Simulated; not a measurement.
# Ba4Bi4Zn2, r2SCAN: a self-consistent calculation at fixed positions

Program: an electronic-structure code (development build), plane waves with its own PAW datasets. The cell is strained, with displaced atoms. It was generated, and needn't be a real material.

## Input

Lengths are in Å, energies in eV and positions fractional. Keys for the starting density, mixing and convergence are left out.

```yaml
crystal:
  lattice:
    - [-0.038222, -0.002459, 7.070643]
    - [7.067478, -3.680134, 3.497966]
    - [7.04189, 3.554575, -3.575202]
  atoms:
    - { symbol: Ba, position: [0.298145, 0.074533, 0.65038] }
    - { symbol: Ba, position: [0.690164, 0.93481, 0.337982] }
    - { symbol: Ba, position: [0.198929, 0.658779, 0.059755] }
    - { symbol: Ba, position: [0.792093, 0.345602, 0.931284] }
    - { symbol: Bi, position: [0.269669, 0.824653, 0.415606] }
    - { symbol: Bi, position: [0.705868, 0.176855, 0.608547] }
    - { symbol: Bi, position: [0.224171, 0.415042, 0.841073] }
    - { symbol: Bi, position: [0.807413, 0.602126, 0.173878] }
    - { symbol: Zn, position: [0.278422, 0.487157, 0.509222] }
    - { symbol: Zn, position: [0.766197, 0.49314, 0.507669] }
kpoints:
  mp_grid: { grid: [4, 3, 3], shift: [0.5, 0.5, 0.0] }
magnetization:
  spin_polarized: false
scf:
  occupations: { method: fermi_dirac, width: 0.0905 }
  lower_state_search: "off"
hamiltonian:
  pseudopotentials: { kind: paw }
  xc: r2scan
basis:
  ecutwfc: 500
```

## Result

- Free energy: -80162.2570 eV per cell, -8016.2257 eV per atom (its zero depends on the PAW datasets)
- Energy extrapolated to zero smearing: -80162.2510 eV per cell
- Valence electrons: 124
- k-points at the start of the run: 18
- Spin: not polarised

Electrons near each atom are the smooth valence density's integral over a sphere (radii in Å: Ba 1.40, Bi 1.40, Zn 1.40). The spheres may overlap, only waves up to 11 Å⁻¹ are summed, and the values aren't ionic charges.

| Atom | Electrons |
|---|---|
| Ba 1 | 7.36 |
| Ba 2 | 7.35 |
| Ba 3 | 7.37 |
| Ba 4 | 7.37 |
| Bi 5 | 13.02 |
| Bi 6 | 13.05 |
| Bi 7 | 13.01 |
| Bi 8 | 13.01 |
| Zn 9 | 11.27 |
| Zn 10 | 11.09 |

Long-wave Fourier components of the smooth valence density, as its integral over the cell times exp(-iG·r), in electrons:

| h k l | d, Å | Re | Im |
|---|---|---|---|
| 0 1 1 | 7.053 | 22.4 | -0.40 |
| 0 1 0 | 6.482 | -26.5 | -0.52 |
| 0 0 1 | 6.389 | -24.6 | 2.24 |
| 1 0 -1 | 6.349 | 1.58 | 3.74 |
| 1 1 0 | 6.293 | 0.58 | 4.43 |
| 1 1 -1 | 5.058 | -1.57 | -1.45 |
| 1 0 0 | 5.053 | 0.03 | -0.90 |
| 1 -1 -1 | 4.148 | 19.3 | 2.89 |
| 1 2 0 | 4.119 | 18.9 | -2.77 |
| 1 0 -2 | 4.101 | -21.0 | -5.22 |
| 1 1 1 | 4.069 | -21.1 | 4.94 |
| 0 2 1 | 3.974 | -16.2 | -1.20 |
| 1 -1 -2 | 3.935 | 2.95 | -2.09 |
| 0 1 2 | 3.911 | -19.7 | 0.07 |

This state isn't known to be the ground state.
